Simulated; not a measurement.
# SeH2, r2SCAN: a self-consistent calculation at fixed positions

Program: an electronic-structure code (development build), plane waves with its own PAW datasets. The cell is strained, with displaced atoms. It was generated, and needn't be a real material.

## Input

Lengths are in Å, energies in eV and positions fractional. Keys for the starting density, mixing and convergence are left out.

```yaml
crystal:
  lattice:
    - [-0.000855, 3.071576, 3.066052]
    - [3.060363, 1.6e-05, 3.065182]
    - [3.060355, 3.070698, 2.4e-05]
  atoms:
    - { symbol: Se, position: [0.994552, 0.99743, 0.981519] }
    - { symbol: H, position: [0.263409, 0.330974, 0.233252] }
    - { symbol: H, position: [0.744275, 0.790338, 0.819682] }
kpoints:
  mp_grid: { grid: [5, 5, 5], shift: [0.5, 0.0, 0.5] }
magnetization:
  spin_polarized: false
scf:
  occupations: { method: fermi_dirac }
  lower_state_search: "off"
hamiltonian:
  pseudopotentials: { kind: paw }
  xc: r2scan
basis:
  ecutwfc: 500
```

## Result

- Free energy: -5506.0810 eV per cell, -1835.3603 eV per atom (its zero depends on the PAW datasets)
- Energy extrapolated to zero smearing: -5506.0786 eV per cell
- Valence electrons: 18
- k-points at the start of the run: 63
- Spin: not polarised

Electrons near each atom are the smooth valence density's integral over a sphere (radii in Å: Se 1.40, H 0.66). The spheres may overlap, only waves up to 11 Å⁻¹ are summed, and the values aren't ionic charges.

| Atom | Electrons |
|---|---|
| Se 1 | 14.53 |
| H 2 | 0.40 |
| H 3 | 0.41 |

Long-wave Fourier components of the smooth valence density, as the integral over the cell of the density times exp(-iG·r), in electrons:

| h k l | d, Å | Re | Im |
|---|---|---|---|
| 1 0 0 | 3.541 | 11.8 | 0.42 |
| 1 1 1 | 3.540 | 11.6 | 2.08 |
| 0 1 0 | 3.540 | 11.7 | 0.29 |
| 0 0 1 | 3.540 | 12.0 | 1.31 |
| 1 0 1 | 3.071 | 9.79 | 1.89 |
| 1 1 0 | 3.066 | 9.92 | 1.07 |
| 0 1 1 | 3.061 | 9.88 | 2.10 |
| 2 1 1 | 2.170 | 8.79 | 1.20 |
| 0 1 -1 | 2.169 | 8.92 | -0.99 |
| 1 -1 0 | 2.168 | 8.98 | 0.43 |
| 1 1 2 | 2.168 | 8.48 | 1.83 |
| 1 0 -1 | 2.166 | 8.88 | -0.57 |
| 1 2 1 | 2.166 | 8.60 | 0.88 |
| 2 0 1 | 1.851 | 6.97 | 1.34 |

This state isn't known to be the ground state.
